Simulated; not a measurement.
# InLu3N, HSE06 with spin-orbit coupling: a self-consistent calculation at fixed positions

Program: an electronic-structure code (development build), plane waves with its own PAW datasets. The cell is strained, with displaced atoms. It was generated, and needn't be a real material.

## Input

Lengths are in Å, energies in eV and positions fractional. Keys for the starting density, mixing and convergence are left out.

```yaml
crystal:
  lattice:
    - [4.565382, -0.04554, -0.050094]
    - [-0.04554, 4.483362, 0.042642]
    - [-0.050094, 0.042642, 4.451914]
  atoms:
    - { symbol: In, position: [0.074835, 0.010266, 0.980669] }
    - { symbol: Lu, position: [0.539251, 0.508322, 0.993889] }
    - { symbol: Lu, position: [0.96702, 0.502399, 0.488251] }
    - { symbol: Lu, position: [0.557145, 0.956814, 0.539417] }
    - { symbol: "N", position: [0.524198, 0.51199, 0.543426] }
kpoints:
  mp_grid: { grid: [2, 2, 2], shift: [0, 0, 0] }
magnetization:
  noncollinear: true
  spin_orbit: true
scf:
  occupations: { method: fermi_dirac }
hamiltonian:
  pseudopotentials: { kind: paw_fr }
  xc: hse06
basis:
  ecutwfc: 420
```

## Result

The hybrid ran on the mesh above. Its free energy and density were then corrected to a 4×4×4 mesh, by adding the change that a PBE run showed between the two meshes.

- Free energy: -50186.7988 eV per cell, -10037.3598 eV per atom (its zero depends on the PAW datasets)
- Valence electrons: 93
- k-points at the start of the run: 8
- Spin: spinor wavefunctions, with every site's spin moment under 0.01 μB

Electrons near each atom are the smooth valence density's integral over a sphere (radii in Å: In 1.40, Lu 1.40, N 1.02). The spheres may overlap, only waves up to 11 Å⁻¹ are summed, and the values aren't ionic charges.

| Atom | Electrons |
|---|---|
| In 1 | 11.74 |
| Lu 2 | 23.34 |
| Lu 3 | 23.27 |
| Lu 4 | 23.37 |
| N 5 | 5.22 |

Long-wave Fourier components of the smooth valence density, as its integral over the cell times exp(-iG·r), in electrons:

| h k l | d, Å | Re | Im |
|---|---|---|---|
| 1 0 0 | 4.564 | -14.5 | 12.8 |
| 0 1 0 | 4.482 | -15.6 | 6.63 |
| 0 0 1 | 4.450 | -14.1 | 6.71 |
| 1 -1 0 | 3.230 | -3.22 | -0.34 |
| 1 0 -1 | 3.222 | -6.74 | -3.42 |
| 0 1 1 | 3.188 | -6.40 | 0.03 |
| 1 1 0 | 3.167 | -7.74 | -12.0 |
| 1 0 1 | 3.152 | -9.02 | -15.6 |
| 0 1 -1 | 3.129 | -4.02 | -9.45 |
| 1 -1 -1 | 2.651 | 48.6 | -11.3 |
| 1 1 -1 | 2.583 | 47.7 | -4.91 |
| 1 -1 1 | 2.579 | 43.6 | -10.6 |
| 1 1 1 | 2.578 | 48.1 | -6.14 |
| 2 0 0 | 2.282 | 42.1 | -15.8 |

This state isn't known to be the ground state.
